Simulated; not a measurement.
# Ag4Bi4O4, r2SCAN: a self-consistent calculation at fixed positions

Program: an electronic-structure code (development build), plane waves with its own PAW datasets. The cell is a known structure type with other elements put in, then strained and with its atoms displaced. It was generated, and needn't be a real material.

## Input

Lengths are in Å, energies in eV and positions fractional. Keys for the starting density, mixing and convergence are left out.

```yaml
crystal:
  lattice:
    - [0.02124, -0.025537, 5.660285]
    - [4.742703, -4.733839, 2.868997]
    - [4.740124, 4.7525, -2.833713]
  atoms:
    - { symbol: Ag, position: [0.376866, 0.22401, 0.509889] }
    - { symbol: Ag, position: [0.386753, 0.495178, 0.797111] }
    - { symbol: Ag, position: [0.111751, 0.795226, 0.50004] }
    - { symbol: Ag, position: [0.102382, 0.509053, 0.213101] }
    - { symbol: Bi, position: [0.754578, 0.185581, 0.171954] }
    - { symbol: Bi, position: [0.072721, 0.17567, 0.830925] }
    - { symbol: Bi, position: [0.734507, 0.8156, 0.816196] }
    - { symbol: Bi, position: [0.42588, 0.810255, 0.181417] }
    - { symbol: O, position: [0.233921, 0.194881, 0.188398] }
    - { symbol: O, position: [0.572753, 0.207284, 0.806864] }
    - { symbol: O, position: [0.254479, 0.796752, 0.806118] }
    - { symbol: O, position: [0.947193, 0.82646, 0.187564] }
kpoints:
  mp_grid: { grid: [4, 3, 3], shift: [0.0, 0.0, 0.0] }
magnetization:
  spin_polarized: false
scf:
  occupations: { method: fermi_dirac, width: 0.0106 }
  lower_state_search: "off"
hamiltonian:
  pseudopotentials: { kind: paw }
  xc: r2scan
basis:
  ecutwfc: 500
```

## Result

- Free energy: -82322.8330 eV per cell, -6860.2361 eV per atom (its zero depends on the PAW datasets)
- Energy extrapolated to zero smearing: -82322.8319 eV per cell
- Valence electrons: 160
- k-points at the start of the run: 19
- Spin: not polarised

Electrons near each atom are the smooth valence density's integral over a sphere (radii in Å: Ag 1.40, Bi 1.40, O 0.95). The spheres may overlap, only waves up to 11 Å⁻¹ are summed, and the values aren't ionic charges.

| Atom | Electrons |
|---|---|
| Ag 1 | 18.21 |
| Ag 2 | 18.42 |
| Ag 3 | 18.19 |
| Ag 4 | 18.16 |
| Bi 5 | 12.61 |
| Bi 6 | 12.62 |
| Bi 7 | 12.61 |
| Bi 8 | 12.61 |
| O 9 | 5.58 |
| O 10 | 5.67 |
| O 11 | 5.63 |
| O 12 | 5.59 |

Long-wave Fourier components of the smooth valence density, as its integral over the cell times exp(-iG·r), in electrons:

| h k l | d, Å | Re | Im |
|---|---|---|---|
| 0 0 1 | 6.711 | 5.47 | 0.90 |
| 0 1 0 | 6.684 | 1.42 | 0.12 |
| 1 1 -1 | 4.877 | 3.21 | -29.2 |
| 1 1 0 | 4.876 | 2.85 | 31.1 |
| 1 0 -1 | 4.844 | -0.78 | 37.0 |
| 1 0 0 | 4.838 | 1.36 | -35.7 |
| 0 1 1 | 4.741 | -2.79 | -0.76 |
| 0 1 -1 | 4.730 | -6.35 | -0.97 |
| 1 2 0 | 3.407 | 3.53 | -2.79 |
| 1 2 -1 | 3.405 | -5.21 | -4.69 |
| 1 1 -2 | 3.401 | -0.62 | -1.58 |
| 1 1 1 | 3.401 | 0.28 | -2.18 |
| 1 0 -2 | 3.392 | -0.02 | -1.52 |
| 1 0 1 | 3.385 | -0.28 | -0.83 |

This state isn't known to be the ground state.
